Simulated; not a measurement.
# K2F10, PBE: a self-consistent calculation at fixed positions

Program: an electronic-structure code (development build), plane waves with its own PAW datasets. The cell is a slab in vacuum. It was generated, and needn't be a real material.

## Input

Lengths are in Å, energies in eV and positions fractional. Keys for the starting density, mixing and convergence are left out.

```yaml
crystal:
  lattice:
    - [6.101486, 0.0, 0.0]
    - [-2.902692, 7.492114, 0.0]
    - [0.0, 0.0, 24.11704713]
  atoms:
    - { symbol: K, position: [0.441312, 0.863835, 0.45029618] }
    - { symbol: K, position: [0.754517, 0.458778, 0.51181446] }
    - { symbol: F, position: [0.063804, 0.045549, 0.57119159] }
    - { symbol: F, position: [0.129711, 0.269948, 0.39053826] }
    - { symbol: F, position: [0.517937, 0.40491, 0.60946174] }
    - { symbol: F, position: [0.01116, 0.614706, 0.41586234] }
    - { symbol: F, position: [0.837187, 0.170877, 0.46180788] }
    - { symbol: F, position: [0.730368, 0.787877, 0.53028992] }
    - { symbol: F, position: [0.913181, 0.276457, 0.59367676] }
    - { symbol: F, position: [0.189344, 0.705503, 0.54397259] }
    - { symbol: F, position: [0.364072, 0.132676, 0.50208393] }
    - { symbol: F, position: [0.4632, 0.528185, 0.42937786] }
kpoints:
  mp_grid: { grid: [3, 3, 1], shift: [0.5, 0.5, 0.0] }
magnetization:
  spin_polarized: false
scf:
  occupations: { method: fermi_dirac }
hamiltonian:
  pseudopotentials: { kind: paw }
  xc: pbe
basis:
  ecutwfc: 420
efield:
  axis: 3
  dipole_correction: true
```

## Result

- Free energy: -11134.2335 eV per cell, -927.8528 eV per atom (its zero depends on the PAW datasets)
- Energy extrapolated to zero smearing: -11133.5005 eV per cell
- Valence electrons: 88
- k-points at the start of the run: 5
- Spin: not polarised

Electrons near each atom are the smooth valence density's integral over a sphere (radii in Å: K 1.40, F 0.96). The spheres may overlap, only waves up to 11 Å⁻¹ are summed, and the values aren't ionic charges.

| Atom | Electrons |
|---|---|
| K 1 | 7.80 |
| K 2 | 7.81 |
| F 3 | 6.23 |
| F 4 | 6.28 |
| F 5 | 6.31 |
| F 6 | 6.38 |
| F 7 | 6.36 |
| F 8 | 6.36 |
| F 9 | 6.29 |
| F 10 | 6.37 |
| F 11 | 6.37 |
| F 12 | 6.37 |

Long-wave Fourier components of the smooth valence density, as its integral over the cell times exp(-iG·r), in electrons:

| h k l | d, Å | Re | Im |
|---|---|---|---|
| 0 0 1 | 24.117 | -79.8 | 0.03 |
| 0 0 2 | 12.059 | 57.9 | 0.10 |
| 0 0 3 | 8.039 | -29.9 | -0.38 |
| 0 1 0 | 7.492 | -7.86 | -7.34 |
| 0 1 1 | 7.155 | 8.69 | 6.47 |
| 0 1 -1 | 7.155 | 2.76 | 3.22 |
| 0 1 2 | 6.364 | -4.93 | -1.95 |
| 0 1 -2 | 6.364 | 4.34 | 4.49 |
| 0 0 4 | 6.029 | 4.59 | 0.61 |
| 1 0 0 | 5.689 | 3.91 | 0.58 |
| 1 -1 0 | 5.611 | 0.70 | 0.83 |
| 1 0 1 | 5.537 | -7.32 | -1.59 |
| 1 0 -1 | 5.537 | 1.88 | -1.23 |
| 0 1 3 | 5.481 | -1.84 | -3.16 |

This state isn't known to be the ground state.
